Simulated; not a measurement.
# NH3, PBE: a self-consistent calculation at fixed positions

Program: an electronic-structure code (development build), plane waves with its own PAW datasets. The system is an isolated atom, molecule or cluster in a periodic box.

## Input

Lengths are in Å, energies in eV and positions fractional. Keys for the starting density, mixing and convergence are left out.

```yaml
crystal:
  lattice:
    - [11.113444, 0.0, 0.0]
    - [0.0, 12.013392, 0.0]
    - [0.0, 0.0, 12.191538]
  atoms:
    - { symbol: "N", position: [0.475728732, 0.482978503, 0.507904809] }
    - { symbol: H, position: [0.502853745, 0.449518248, 0.433660188] }
    - { symbol: H, position: [0.524271268, 0.440090889, 0.566339812] }
    - { symbol: H, position: [0.517677748, 0.559909111, 0.506368369] }
kpoints:
  mp_grid: { grid: [1, 1, 1], shift: [0.0, 0.0, 0.0] }
magnetization:
  spin_polarized: false
scf:
  occupations: { method: fermi_dirac, width: 0.0188 }
  lower_state_search: "off"
hamiltonian:
  pseudopotentials: { kind: paw }
  xc: pbe
basis:
  ecutwfc: 420
```

## Result

- Free energy: -432.6189 eV per cell, -108.1547 eV per atom (its zero depends on the PAW datasets)
- Energy extrapolated to zero smearing: -432.6189 eV per cell
- Valence electrons: 8
- k-points at the start of the run: 1
- Spin: not polarised

Electrons near each atom are the smooth valence density's integral over a sphere (radii in Å: N 1.02, H 0.66). The spheres may overlap, only waves up to 11 Å⁻¹ are summed, and the values aren't ionic charges.

| Atom | Electrons |
|---|---|
| N 1 | 5.38 |
| H 2 | 0.93 |
| H 3 | 0.94 |
| H 4 | 0.94 |

Long-wave Fourier components of the smooth valence density, as its integral over the cell times exp(-iG·r), in electrons:

| h k l | d, Å | Re | Im |
|---|---|---|---|
| 0 0 1 | 12.191 | -7.65 | 0.30 |
| 0 1 0 | 12.013 | -7.60 | -0.82 |
| 1 0 0 | 11.113 | -7.61 | -0.64 |
| 0 1 1 | 8.557 | 7.30 | 0.47 |
| 0 1 -1 | 8.557 | 7.24 | 1.05 |
| 1 0 1 | 8.213 | 7.29 | 0.34 |
| 1 0 -1 | 8.213 | 7.27 | 0.91 |
| 1 1 0 | 8.158 | 7.17 | 1.40 |
| 1 -1 0 | 8.158 | 7.31 | -0.16 |
| 1 1 1 | 6.780 | -6.90 | -1.06 |
| 1 1 -1 | 6.780 | -6.82 | -1.61 |
| 1 -1 1 | 6.780 | -6.98 | 0.37 |
| 1 -1 -1 | 6.780 | -7.02 | -0.15 |
| 0 0 2 | 6.096 | 6.69 | -0.56 |

This state isn't known to be the ground state.
